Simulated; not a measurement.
# K2Cu2O4, r2SCAN: a self-consistent calculation at fixed positions

Program: an electronic-structure code (development build), plane waves with its own PAW datasets. The cell is strained, with displaced atoms. It was generated, and needn't be a real material.

## Input

Lengths are in Å, energies in eV and positions fractional. Keys for the starting density, mixing and convergence are left out.

```yaml
crystal:
  lattice:
    - [4.375838, -0.013866, -0.060554]
    - [2.20656, -5.915848, 0.050132]
    - [0.075104, 0.074181, -5.445948]
  atoms:
    - { symbol: K, position: [0.293278, 0.396921, 0.751908] }
    - { symbol: K, position: [0.698141, 0.601465, 0.248259] }
    - { symbol: Cu, position: [0.000594, 0.99384, 0.754208] }
    - { symbol: Cu, position: [0.004986, 0.998367, 0.246022] }
    - { symbol: O, position: [0.101395, 0.790252, 0.996148] }
    - { symbol: O, position: [0.888517, 0.208606, 0.499014] }
    - { symbol: O, position: [0.89739, 0.212895, 0.996833] }
    - { symbol: O, position: [0.100893, 0.787014, 0.502957] }
kpoints:
  mp_grid: { grid: [5, 3, 4], shift: [0.5, 0.5, 0.5] }
magnetization:
  spin_polarized: false
scf:
  occupations: { method: fermi_dirac }
  lower_state_search: "off"
hamiltonian:
  pseudopotentials: { kind: paw }
  xc: r2scan
basis:
  ecutwfc: 500
```

## Result

- Free energy: -18620.4756 eV per cell, -2327.5595 eV per atom (its zero depends on the PAW datasets)
- Energy extrapolated to zero smearing: -18620.4745 eV per cell
- Valence electrons: 80
- k-points at the start of the run: 30
- Spin: not polarised

Electrons near each atom are the smooth valence density's integral over a sphere (radii in Å: K 1.40, Cu 1.40, O 0.95). The spheres may overlap, only waves up to 11 Å⁻¹ are summed, and the values aren't ionic charges.

| Atom | Electrons |
|---|---|
| K 1 | 7.87 |
| K 2 | 7.87 |
| Cu 3 | 19.83 |
| Cu 4 | 19.67 |
| O 5 | 5.68 |
| O 6 | 5.62 |
| O 7 | 5.64 |
| O 8 | 5.64 |

Long-wave Fourier components of the smooth valence density, as the integral over the cell of the density times exp(-iG·r), in electrons:

| h k l | d, Å | Re | Im |
|---|---|---|---|
| 0 1 0 | 5.907 | 28.3 | 0.79 |
| 0 0 1 | 5.443 | 1.04 | 0.32 |
| 1 1 0 | 4.112 | 44.3 | 0.43 |
| 1 0 0 | 4.093 | 45.0 | -0.36 |
| 0 1 -1 | 4.059 | -6.29 | -0.14 |
| 0 1 1 | 3.949 | 7.52 | 0.05 |
| 1 0 1 | 3.329 | 11.2 | 0.26 |
| 1 1 1 | 3.307 | -10.7 | -0.53 |
| 1 1 -1 | 3.255 | 11.7 | -0.25 |
| 1 0 -1 | 3.217 | -9.10 | -0.73 |
| 0 2 0 | 2.954 | 15.3 | 1.36 |
| 1 2 0 | 2.937 | 29.3 | 1.05 |
| 1 -1 0 | 2.917 | 29.2 | -1.13 |
| 0 0 2 | 2.721 | -19.7 | 0.32 |

This state isn't known to be the ground state.
